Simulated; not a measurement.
# LaTl, a composed functional: a self-consistent calculation at fixed positions

Program: an electronic-structure code (development build), plane waves with its own PAW datasets. The cell is a crystal's, with a point defect. It was generated, and needn't be a real material.

## Input

Lengths are in Å, energies in eV and positions fractional. Keys for the starting density, mixing and convergence are left out.

```yaml
crystal:
  lattice:
    - [4.050296, -0.019083, -0.023584]
    - [-0.019083, 4.037156, -0.015077]
    - [-0.023584, -0.015077, 4.026383]
  atoms:
    - { symbol: La, position: [0.994094, 0.002858, 0.99949] }
    - { symbol: Tl, position: [0.493442, 0.478068, 0.488863] }
kpoints:
  mp_grid: { grid: [5, 5, 5], shift: [0.5, 0.5, 0.0] }
magnetization:
  spin_polarized: false
scf:
  occupations: { method: fermi_dirac }
  lower_state_search: "off"
hamiltonian:
  pseudopotentials: { kind: paw }
  xc: { exchange: slater, correlation: vwn5 }
basis:
  ecutwfc: 420
```

## Result

- Free energy: -17225.1240 eV per cell, -8612.5620 eV per atom (its zero depends on the PAW datasets)
- Energy extrapolated to zero smearing: -17225.0937 eV per cell
- Valence electrons: 24
- k-points at the start of the run: 63
- Spin: not polarised

Electrons near each atom are the smooth valence density's integral over a sphere (radii in Å: La 1.40, Tl 1.40). The spheres may overlap, only waves up to 11 Å⁻¹ are summed, and the values aren't ionic charges.

| Atom | Electrons |
|---|---|
| La 1 | 8.16 |
| Tl 2 | 11.36 |

Long-wave Fourier components of the smooth valence density, as its integral over the cell times exp(-iG·r), in electrons:

| h k l | d, Å | Re | Im |
|---|---|---|---|
| 1 0 0 | 4.050 | -3.06 | -0.15 |
| 0 1 0 | 4.037 | -2.98 | -1.36 |
| 0 0 1 | 4.026 | -3.03 | -0.61 |
| 1 -1 0 | 2.873 | 10.2 | -0.43 |
| 1 0 -1 | 2.872 | 10.2 | -0.06 |
| 0 1 -1 | 2.861 | 10.1 | 0.37 |
| 1 1 0 | 2.846 | 9.96 | 1.22 |
| 0 1 1 | 2.840 | 9.90 | 1.28 |
| 1 0 1 | 2.839 | 9.99 | 0.86 |
| 1 -1 -1 | 2.342 | -2.41 | 0.94 |
| 1 1 -1 | 2.339 | -2.44 | -0.49 |
| 1 -1 1 | 2.335 | -2.47 | 0.27 |
| 1 1 1 | 2.309 | -2.30 | -1.13 |
| 2 0 0 | 2.025 | 5.37 | 0.43 |

This state isn't known to be the ground state.
